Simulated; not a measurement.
# Be, LDA: a self-consistent calculation at fixed positions

Program: an electronic-structure code (development build), plane waves with its own PAW datasets. The cell is a known structure type with other elements put in, then strained and with its atoms displaced. It was generated, and needn't be a real material.

## Input

Lengths are in Å, energies in eV and positions fractional. Keys for the starting density, mixing and convergence are left out.

```yaml
crystal:
  lattice:
    - [0.037364, 1.684452, 1.620319]
    - [1.659717, 0.058669, 1.599014]
    - [1.66291, 1.666341, 0.055475]
  atoms:
    - { symbol: Be, position: [0.060171, 0.089368, 0.921365] }
kpoints:
  mp_grid: { grid: [9, 9, 9], shift: [0.0, 0.5, 0.0] }
magnetization:
  spin_polarized: false
scf:
  occupations: { method: fermi_dirac, width: 0.038 }
  lower_state_search: "off"
hamiltonian:
  pseudopotentials: { kind: paw }
  xc: lda
basis:
  ecutwfc: 420
```

## Result

- Free energy: -88.1012 eV per cell, -88.1012 eV per atom (its zero depends on the PAW datasets)
- Energy extrapolated to zero smearing: -88.1010 eV per cell
- Valence electrons: 2
- k-points at the start of the run: 365
- Spin: not polarised

Electrons near each atom are the smooth valence density's integral over a sphere (radii in Å: Be 1.31). The spheres may overlap, only waves up to 11 Å⁻¹ are summed, and the values aren't ionic charges.

| Atom | Electrons |
|---|---|
| Be 1 | 2.21 |

Long-wave Fourier components of the smooth valence density, as its integral over the cell times exp(-iG·r), in electrons:

| h k l | d, Å | Re | Im |
|---|---|---|---|
| 1 1 1 | 1.932 | 0.03 | -0.02 |
| 0 0 1 | 1.845 | -0.02 | -0.01 |
| 1 0 1 | 1.644 | -0.05 | -0.01 |
| 0 1 1 | 1.642 | -0.05 | 0.00 |
| 1 1 0 | 1.580 | -0.03 | 0.05 |
| 1 1 2 | 1.176 | -0.03 | 0.00 |
| 2 1 1 | 1.167 | -0.02 | 0.02 |
| 1 2 1 | 1.150 | -0.01 | 0.02 |
| 1 -1 0 | 1.148 | -0.03 | -0.01 |
| 1 0 -1 | 1.127 | -0.02 | 0.02 |
| 0 1 -1 | 1.113 | -0.01 | 0.02 |

This state isn't known to be the ground state.
